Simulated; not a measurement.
# C8Al8Mg4, a composed functional: a self-consistent calculation at fixed positions

Program: an electronic-structure code (development build), plane waves with its own PAW datasets. The cell is a crystal's, with a point defect. It was generated, and needn't be a real material.

## Input

Lengths are in Å, energies in eV and positions fractional. Keys for the starting density, mixing and convergence are left out.

```yaml
crystal:
  lattice:
    - [6.590099, 0.035511, -0.061547]
    - [-3.264296, 6.077985, 0.024135]
    - [-0.053008, -0.006602, 5.94004]
  atoms:
    - { symbol: C, position: [0.178999, 0.335493, 0.365504] }
    - { symbol: Al, position: [0.139753, 0.820243, 0.386722] }
    - { symbol: Al, position: [0.657411, 0.319792, 0.407584] }
    - { symbol: Al, position: [0.675059, 0.814164, 0.364814] }
    - { symbol: Al, position: [0.31032, 0.155922, 0.654866] }
    - { symbol: Al, position: [0.306978, 0.633079, 0.602555] }
    - { symbol: Al, position: [0.821927, 0.149113, 0.622761] }
    - { symbol: Al, position: [0.829076, 0.660676, 0.667147] }
    - { symbol: C, position: [0.189187, 0.321619, 0.753559] }
    - { symbol: C, position: [0.19374, 0.834548, 0.749796] }
    - { symbol: C, position: [0.665086, 0.339049, 0.74051] }
    - { symbol: C, position: [0.646313, 0.813446, 0.72754] }
    - { symbol: C, position: [0.343284, 0.16763, 0.244392] }
    - { symbol: C, position: [0.328447, 0.670784, 0.252274] }
    - { symbol: C, position: [0.830628, 0.173092, 0.255563] }
    - { symbol: Al, position: [0.836027, 0.647185, 0.240834] }
    - { symbol: Mg, position: [0.024078, 0.008208, 0.994776] }
    - { symbol: Mg, position: [0.002028, 0.501159, 0.00508] }
    - { symbol: Mg, position: [0.476639, 0.002178, 0.963404] }
    - { symbol: Mg, position: [0.470334, 0.496465, 0.002507] }
kpoints:
  mp_grid: { grid: [3, 3, 3], shift: [0.5, 0.0, 0.5] }
magnetization:
  spin_polarized: false
scf:
  occupations: { method: fermi_dirac, width: 0.0223 }
  lower_state_search: "off"
hamiltonian:
  pseudopotentials: { kind: paw }
  xc: { exchange: r2scan, correlation: pbesol }
basis:
  ecutwfc: 500
```

## Result

- Free energy: -14059.7318 eV per cell, -702.9866 eV per atom (its zero depends on the PAW datasets)
- Energy extrapolated to zero smearing: -14059.7281 eV per cell
- Valence electrons: 96
- k-points at the start of the run: 14
- Spin: not polarised

Electrons near each atom are the smooth valence density's integral over a sphere (radii in Å: C 1.06, Al 1.40, Mg 1.40). The spheres may overlap, only waves up to 11 Å⁻¹ are summed, and the values aren't ionic charges.

| Atom | Electrons |
|---|---|
| C 1 | 3.30 |
| Al 2 | 2.94 |
| Al 3 | 3.13 |
| Al 4 | 2.83 |
| Al 5 | 3.11 |
| Al 6 | 2.79 |
| Al 7 | 2.58 |
| Al 8 | 2.94 |
| C 9 | 3.93 |
| C 10 | 3.94 |
| C 11 | 3.95 |
| C 12 | 3.88 |
| C 13 | 3.65 |
| C 14 | 3.73 |
| C 15 | 3.61 |
| Al 16 | 3.43 |
| Mg 17 | 9.07 |
| Mg 18 | 9.13 |
| Mg 19 | 9.16 |
| Mg 20 | 9.15 |

Long-wave Fourier components of the smooth valence density, as its integral over the cell times exp(-iG·r), in electrons:

| h k l | d, Å | Re | Im |
|---|---|---|---|
| 0 1 0 | 6.096 | -0.99 | -3.05 |
| 0 0 1 | 5.939 | 22.9 | 2.82 |
| 1 0 0 | 5.822 | -1.00 | -7.54 |
| 1 -1 0 | 5.771 | 0.32 | 0.73 |
| 0 1 -1 | 4.258 | 2.78 | -2.44 |
| 0 1 1 | 4.250 | -1.84 | 2.44 |
| 1 0 -1 | 4.194 | 1.68 | -1.10 |
| 1 -1 -1 | 4.170 | -3.38 | -1.63 |
| 1 0 1 | 4.122 | -1.50 | -6.19 |
| 1 -1 1 | 4.108 | 2.82 | -2.63 |
| 1 1 0 | 3.475 | -0.14 | -1.12 |
| 1 -2 0 | 3.443 | 0.34 | -1.82 |
| 2 -1 0 | 3.295 | -0.11 | -2.53 |
| 0 2 0 | 3.048 | 15.4 | 2.01 |

This state isn't known to be the ground state.
